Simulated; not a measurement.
# Ti4C4O12, PBE +U: a self-consistent calculation at fixed positions

Program: an electronic-structure code (development build), plane waves with its own PAW datasets. The cell is a known structure type with other elements put in, at an estimated volume. It was generated, and needn't be a real material.

## Input

Lengths are in Å, energies in eV and positions fractional. Keys for the starting density, mixing and convergence are left out.

```yaml
crystal:
  lattice:
    - [2.24910549, 3.89556384, 0.0]
    - [-2.24910549, 3.89556384, 0.0]
    - [0.0, -5.19408511, 8.66934643]
  atoms:
    - { symbol: Ti, position: [0.0, 0.0, 0.0], spin: 1.0 }
    - { symbol: Ti, position: [0.0, 0.0, 0.5], spin: -1.0 }
    - { symbol: Ti, position: [0.5, 0.5, 0.25], spin: 1.0 }
    - { symbol: Ti, position: [0.5, 0.5, 0.75], spin: -1.0 }
    - { symbol: C, position: [0.25, 0.25, 0.375] }
    - { symbol: C, position: [0.25, 0.25, 0.875] }
    - { symbol: C, position: [0.75, 0.75, 0.125] }
    - { symbol: C, position: [0.75, 0.75, 0.625] }
    - { symbol: O, position: [0.539, 0.961, 0.375] }
    - { symbol: O, position: [0.539, 0.961, 0.875] }
    - { symbol: O, position: [0.25, 0.539, 0.375] }
    - { symbol: O, position: [0.25, 0.539, 0.875] }
    - { symbol: O, position: [0.961, 0.25, 0.375] }
    - { symbol: O, position: [0.961, 0.25, 0.875] }
    - { symbol: O, position: [0.461, 0.039, 0.125] }
    - { symbol: O, position: [0.461, 0.039, 0.625] }
    - { symbol: O, position: [0.75, 0.461, 0.125] }
    - { symbol: O, position: [0.75, 0.461, 0.625] }
    - { symbol: O, position: [0.039, 0.75, 0.125] }
    - { symbol: O, position: [0.039, 0.75, 0.625] }
kpoints:
  mp_grid: { grid: [5, 5, 2], shift: [0.5, 0.5, 0.0] }
magnetization:
  spin_polarized: true
scf:
  occupations: { method: fermi_dirac }
hamiltonian:
  pseudopotentials: { kind: paw }
  xc: pbe
  hubbard:
    projectors: all-electron-ortho-atomic
    sites:
      - { species: Ti, l: d, u_eff: 6.76 }
      - { species: O, l: p, u_eff: 1.75 }
basis:
  ecutwfc: 420
```

## Result

- Free energy: -17782.9852 eV per cell, -889.1493 eV per atom (its zero depends on the PAW datasets)
- Energy extrapolated to zero smearing: -17782.9846 eV per cell
- Valence electrons: 136
- k-points at the start of the run: 18
- Spin: collinear
- Total spin moment of the cell: about 0.0 μB

Electrons near each atom are the smooth valence density's integral over a sphere (radii in Å: Ti 1.40, C 1.06, O 0.95). The spheres may overlap, only waves up to 11 Å⁻¹ are summed, and the values aren't ionic charges. The spin moments are the program's own, from other spheres that don't overlap.

| Atom | Electrons | Spin moment, μB |
|---|---|---|
| Ti 1 | 12.45 | 1.22 |
| Ti 2 | 12.45 | -1.22 |
| Ti 3 | 12.45 | 1.22 |
| Ti 4 | 12.45 | -1.22 |
| C 5 | 5.82 | 0.00 |
| C 6 | 5.82 | 0.00 |
| C 7 | 5.82 | 0.05 |
| C 8 | 5.82 | -0.05 |
| O 9 | 6.14 | 0.00 |
| O 10 | 6.14 | 0.00 |
| O 11 | 6.14 | 0.00 |
| O 12 | 6.14 | 0.00 |
| O 13 | 6.14 | 0.00 |
| O 14 | 6.14 | 0.00 |
| O 15 | 6.14 | 0.00 |
| O 16 | 6.14 | 0.00 |
| O 17 | 6.14 | 0.00 |
| O 18 | 6.14 | 0.00 |
| O 19 | 6.14 | 0.00 |
| O 20 | 6.14 | 0.00 |

Long-wave Fourier components of the smooth valence density, as its integral over the cell times exp(-iG·r), in electrons:

| h k l | d, Å | Re | Im |
|---|---|---|---|
| 1 0 -2 | 3.342 | 13.4 | 0.00 |
| 0 1 -2 | 3.342 | 13.4 | 0.00 |
| 1 1 0 | 3.342 | 13.4 | 0.00 |
| 0 1 2 | 2.496 | 40.2 | 0.00 |
| 1 0 2 | 2.496 | 40.2 | 0.00 |
| 1 1 -4 | 2.496 | 40.2 | 0.00 |
| 2 1 -2 | 2.249 | 8.32 | 0.01 |
| 1 2 -2 | 2.249 | 8.32 | -0.01 |
| 1 -1 0 | 2.249 | 8.31 | -0.01 |
| 0 0 4 | 2.167 | -23.8 | 0.00 |
| 1 -1 2 | 1.996 | -29.7 | 0.00 |
| 1 -1 -2 | 1.996 | 29.7 | 0.00 |
| 2 1 0 | 1.996 | 29.7 | 0.00 |
| 2 1 -4 | 1.996 | -29.7 | 0.00 |

This state isn't known to be the ground state.
